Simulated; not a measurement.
# MgZnAg2, a composed functional: a self-consistent calculation at fixed positions

Program: an electronic-structure code (development build), plane waves with its own PAW datasets. The cell is strained, with displaced atoms. It was generated, and needn't be a real material.

## Input

Lengths are in Å, energies in eV and positions fractional. Keys for the starting density, mixing and convergence are left out.

```yaml
crystal:
  lattice:
    - [0.073687, 3.338135, 3.223677]
    - [3.333004, 0.025738, 3.271625]
    - [3.283244, 3.336323, 0.075499]
  atoms:
    - { symbol: Mg, position: [0.010722, 0.031156, 0.96048] }
    - { symbol: Zn, position: [0.543323, 0.474531, 0.460283] }
    - { symbol: Ag, position: [0.238622, 0.274632, 0.232615] }
    - { symbol: Ag, position: [0.760161, 0.752297, 0.726833] }
kpoints:
  mp_grid: { grid: [3, 3, 3], shift: [0, 0, 0] }
magnetization:
  spin_polarized: false
scf:
  occupations: { method: fermi_dirac }
hamiltonian:
  pseudopotentials: { kind: paw }
  xc:
    exchange: pbe
    correlation: pbe
    exx: { coeff: 0.198, omega: 0.305 }
basis:
  ecutwfc: 420
```

## Result

The hybrid ran on the mesh above. Its free energy and density were then corrected to a 5×5×5 mesh, by adding the change that a PBE run showed between the two meshes.

- Free energy: -20429.7349 eV per cell, -5107.4337 eV per atom (its zero depends on the PAW datasets)
- Valence electrons: 60
- k-points at the start of the run: 14
- Spin: not polarised

Electrons near each atom are the smooth valence density's integral over a sphere (radii in Å: Mg 1.40, Zn 1.40, Ag 1.40). The spheres may overlap, only waves up to 11 Å⁻¹ are summed, and the values aren't ionic charges.

| Atom | Electrons |
|---|---|
| Mg 1 | 9.01 |
| Zn 2 | 11.18 |
| Ag 3 | 18.13 |
| Ag 4 | 18.11 |

Long-wave Fourier components of the smooth valence density, as its integral over the cell times exp(-iG·r), in electrons:

| h k l | d, Å | Re | Im |
|---|---|---|---|
| 1 1 1 | 3.841 | -0.97 | -1.40 |
| 0 1 0 | 3.801 | -3.72 | -2.86 |
| 1 0 0 | 3.725 | 0.66 | 2.01 |
| 0 0 1 | 3.722 | -2.10 | -0.48 |
| 1 0 1 | 3.324 | -10.6 | -2.42 |
| 0 1 1 | 3.269 | -11.2 | 2.78 |
| 1 1 0 | 3.208 | -10.7 | -0.76 |
| 1 1 2 | 2.339 | 32.6 | 7.65 |
| 1 2 1 | 2.335 | 33.0 | 0.04 |
| 1 -1 0 | 2.323 | 32.4 | -0.45 |
| 2 1 1 | 2.318 | 33.2 | -0.47 |
| 0 1 -1 | 2.299 | 32.0 | -7.46 |
| 1 0 -1 | 2.248 | 31.0 | -7.76 |
| 2 1 2 | 2.011 | -0.21 | 0.31 |

This state isn't known to be the ground state.
